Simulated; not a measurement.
# Th4H8, PBE: a self-consistent calculation at fixed positions

Program: an electronic-structure code (development build), plane waves with its own PAW datasets. The cell is strained, with displaced atoms. It was generated, and needn't be a real material.

## Input

Lengths are in Å, energies in eV and positions fractional. Keys for the starting density, mixing and convergence are left out.

```yaml
crystal:
  lattice:
    - [-6.125574, 2.028987, 2.475072]
    - [4.153352, -0.015882, 5.133372]
    - [0.018144, 4.14643, -0.027735]
  atoms:
    - { symbol: Th, position: [0.990995, 0.000678, 0.005955] }
    - { symbol: Th, position: [0.010428, 0.49367, 0.504447] }
    - { symbol: Th, position: [0.503552, 0.760898, 0.758043] }
    - { symbol: Th, position: [0.502037, 0.244799, 0.230173] }
    - { symbol: H, position: [0.114672, 0.18757, 0.413735] }
    - { symbol: H, position: [0.130478, 0.691105, 0.946498] }
    - { symbol: H, position: [0.62584, 0.939238, 0.174473] }
    - { symbol: H, position: [0.610962, 0.43226, 0.708665] }
    - { symbol: H, position: [0.39542, 0.568554, 0.311425] }
    - { symbol: H, position: [0.346555, 0.059397, 0.793505] }
    - { symbol: H, position: [0.882944, 0.307563, 0.044769] }
    - { symbol: H, position: [0.881889, 0.82655, 0.578595] }
kpoints:
  mp_grid: { grid: [3, 3, 5], shift: [0.0, 0.5, 0.5] }
magnetization:
  spin_polarized: false
scf:
  occupations: { method: fermi_dirac }
  lower_state_search: "off"
hamiltonian:
  pseudopotentials: { kind: paw }
  xc: pbe
basis:
  ecutwfc: 420
```

## Result

- Free energy: -53067.0309 eV per cell, -4422.2526 eV per atom (its zero depends on the PAW datasets)
- Energy extrapolated to zero smearing: -53066.9496 eV per cell
- Valence electrons: 56
- k-points at the start of the run: 23
- Spin: not polarised

Electrons near each atom are the smooth valence density's integral over a sphere (radii in Å: Th 1.40, H 0.66). The spheres may overlap, only waves up to 11 Å⁻¹ are summed, and the values aren't ionic charges.

| Atom | Electrons |
|---|---|
| Th 1 | 8.52 |
| Th 2 | 8.47 |
| Th 3 | 8.50 |
| Th 4 | 8.48 |
| H 5 | 0.68 |
| H 6 | 0.67 |
| H 7 | 0.69 |
| H 8 | 0.66 |
| H 9 | 0.67 |
| H 10 | 0.68 |
| H 11 | 0.68 |
| H 12 | 0.68 |

Long-wave Fourier components of the smooth valence density, as its integral over the cell times exp(-iG·r), in electrons:

| h k l | d, Å | Re | Im |
|---|---|---|---|
| 1 0 0 | 6.334 | 0.05 | 0.12 |
| 0 1 0 | 6.318 | 1.10 | -0.44 |
| 1 -1 0 | 5.311 | -0.42 | 1.47 |
| 0 0 1 | 3.958 | 1.31 | 0.10 |
| 1 1 0 | 3.937 | -0.30 | 0.31 |
| 1 0 1 | 3.923 | -0.99 | 0.76 |
| 1 -1 1 | 3.490 | 0.17 | -0.84 |
| 0 1 1 | 3.486 | -0.03 | -0.29 |
| 0 1 -1 | 3.237 | 17.1 | -0.05 |
| 2 -1 0 | 3.233 | -0.06 | 1.34 |
| 1 -2 0 | 3.226 | 17.0 | -0.17 |
| 1 1 1 | 3.194 | 16.6 | -0.10 |
| 2 0 0 | 3.167 | 16.6 | -0.43 |
| 0 2 0 | 3.159 | 0.04 | 0.68 |

This state isn't known to be the ground state.
